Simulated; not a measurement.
# Cu4Zn2Si2S8, PBEsol: a self-consistent calculation at fixed positions

Program: an electronic-structure code (development build), plane waves with its own PAW datasets. The cell is a slab in vacuum. It was generated, and needn't be a real material.

## Input

Lengths are in Å, energies in eV and positions fractional. Keys for the starting density, mixing and convergence are left out.

```yaml
crystal:
  lattice:
    - [7.608657, 0.0, 0.0]
    - [0.150009, -6.220794, 0.0]
    - [0.0, 0.0, 22.64508633]
  atoms:
    - { symbol: Cu, position: [0.257593, 0.30576, 0.62464263] }
    - { symbol: Cu, position: [0.249727, 0.813932, 0.52051989] }
    - { symbol: Cu, position: [0.785001, 0.297999, 0.61986244] }
    - { symbol: Cu, position: [0.749012, 0.802428, 0.52547177] }
    - { symbol: Zn, position: [0.998454, 0.850797, 0.38399882] }
    - { symbol: Zn, position: [0.452045, 0.317386, 0.47020329] }
    - { symbol: Si, position: [0.990499, 0.349404, 0.47919116] }
    - { symbol: Si, position: [0.483187, 0.879786, 0.37535737] }
    - { symbol: S, position: [0.979984, 0.486462, 0.39555881] }
    - { symbol: S, position: [0.506998, 0.934367, 0.4795169] }
    - { symbol: S, position: [0.971324, 0.978589, 0.47962879] }
    - { symbol: S, position: [0.487493, 0.52703, 0.38602295] }
    - { symbol: S, position: [0.264669, 0.9568, 0.62065415] }
    - { symbol: S, position: [0.238319, 0.458889, 0.53574034] }
    - { symbol: S, position: [0.734567, 0.908884, 0.61048905] }
    - { symbol: S, position: [0.777389, 0.428361, 0.5235787] }
kpoints:
  mp_grid: { grid: [3, 3, 1], shift: [0.0, 0.0, 0.0] }
magnetization:
  spin_polarized: false
scf:
  occupations: { method: fermi_dirac, width: 0.0333 }
  lower_state_search: "off"
hamiltonian:
  pseudopotentials: { kind: paw }
  xc: pbesol
efield:
  axis: 3
  dipole_correction: true
  amplitude: -0.012
basis:
  ecutwfc: 420
```

## Result

- Free energy: -41235.5655 eV per cell, -2577.2228 eV per atom (its zero depends on the PAW datasets)
- Energy extrapolated to zero smearing: -41235.5317 eV per cell
- Valence electrons: 156
- k-points at the start of the run: 5
- Spin: not polarised

Electrons near each atom are the smooth valence density's integral over a sphere (radii in Å: Cu 1.40, Zn 1.40, Si 1.40, S 1.32). The spheres may overlap, only waves up to 11 Å⁻¹ are summed, and the values aren't ionic charges.

| Atom | Electrons |
|---|---|
| Cu 1 | 18.43 |
| Cu 2 | 18.56 |
| Cu 3 | 18.13 |
| Cu 4 | 19.04 |
| Zn 5 | 11.08 |
| Zn 6 | 11.21 |
| Si 7 | 3.98 |
| Si 8 | 3.00 |
| S 9 | 5.39 |
| S 10 | 5.38 |
| S 11 | 5.35 |
| S 12 | 5.27 |
| S 13 | 5.11 |
| S 14 | 5.42 |
| S 15 | 5.24 |
| S 16 | 5.58 |

Long-wave Fourier components of the smooth valence density, as its integral over the cell times exp(-iG·r), in electrons:

| h k l | d, Å | Re | Im |
|---|---|---|---|
| 0 0 1 | 22.645 | -133 | 19.3 |
| 0 0 2 | 11.322 | 77.5 | -28.7 |
| 1 0 0 | 7.606 | 3.50 | -2.43 |
| 0 0 3 | 7.548 | -20.0 | 24.4 |
| 1 0 1 | 7.210 | -1.16 | 0.02 |
| 1 0 -1 | 7.210 | -1.73 | 3.21 |
| 1 0 2 | 6.314 | -3.18 | 2.07 |
| 1 0 -2 | 6.314 | -4.48 | -2.10 |
| 0 1 0 | 6.221 | 3.06 | 1.78 |
| 0 1 1 | 5.999 | 17.7 | -8.10 |
| 0 1 -1 | 5.999 | -25.6 | -6.09 |
| 0 0 4 | 5.661 | -11.3 | -10.8 |
| 0 1 2 | 5.452 | -21.5 | 20.8 |
| 0 1 -2 | 5.452 | 34.1 | 18.7 |

This state isn't known to be the ground state.
